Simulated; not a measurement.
# PS2, BLYP: a self-consistent calculation at fixed positions

Program: an electronic-structure code (development build), plane waves with its own PAW datasets. The system is an isolated atom, molecule or cluster in a periodic box.

## Input

Lengths are in Å, energies in eV and positions fractional. Keys for the starting density, mixing and convergence are left out.

```yaml
crystal:
  lattice:
    - [12.774594, 0.0, 0.0]
    - [0.0, 13.084508, 0.0]
    - [0.0, 0.0, 12.428832]
  atoms:
    - { symbol: P, position: [0.424901745, 0.454728948, 0.485942005] }
    - { symbol: S, position: [0.441444881, 0.585162308, 0.563277764] }
    - { symbol: S, position: [0.575098255, 0.414837692, 0.436722236] }
kpoints:
  mp_grid: { grid: [1, 1, 1], shift: [0.0, 0.0, 0.0] }
magnetization:
  spin_polarized: false
scf:
  occupations: { method: fermi_dirac }
  lower_state_search: "off"
hamiltonian:
  pseudopotentials: { kind: paw }
  xc: blyp
total_charge: -1
basis:
  ecutwfc: 420
```

## Result

- Free energy: -2576.2657 eV per cell, -858.7552 eV per atom (its zero depends on the PAW datasets)
- Energy extrapolated to zero smearing: -2576.2650 eV per cell
- Valence electrons: 18
- k-points at the start of the run: 1
- Spin: not polarised

Electrons near each atom are the smooth valence density's integral over a sphere (radii in Å: P 1.39, S 1.32). The spheres may overlap, only waves up to 11 Å⁻¹ are summed, and the values aren't ionic charges.

| Atom | Electrons |
|---|---|
| P 1 | 4.79 |
| S 2 | 5.41 |
| S 3 | 5.29 |

Long-wave Fourier components of the smooth valence density, as its integral over the cell times exp(-iG·r), in electrons:

| h k l | d, Å | Re | Im |
|---|---|---|---|
| 0 1 0 | 13.085 | -15.1 | -1.38 |
| 1 0 0 | 12.775 | -15.3 | -1.58 |
| 0 0 1 | 12.429 | -15.9 | -0.45 |
| 1 1 0 | 9.141 | 14.7 | 2.52 |
| 1 -1 0 | 9.141 | 11.0 | 0.43 |
| 0 1 1 | 9.011 | 10.9 | 1.64 |
| 0 1 -1 | 9.011 | 15.8 | 0.90 |
| 1 0 1 | 8.908 | 15.2 | 1.81 |
| 1 0 -1 | 8.908 | 11.9 | 1.21 |
| 1 1 1 | 7.364 | -12.2 | -2.65 |
| 1 1 -1 | 7.364 | -13.7 | -2.07 |
| 1 -1 1 | 7.364 | -13.3 | -0.65 |
| 1 -1 -1 | 7.364 | -6.37 | -0.24 |
| 0 2 0 | 6.542 | 8.27 | 2.12 |

This state isn't known to be the ground state.
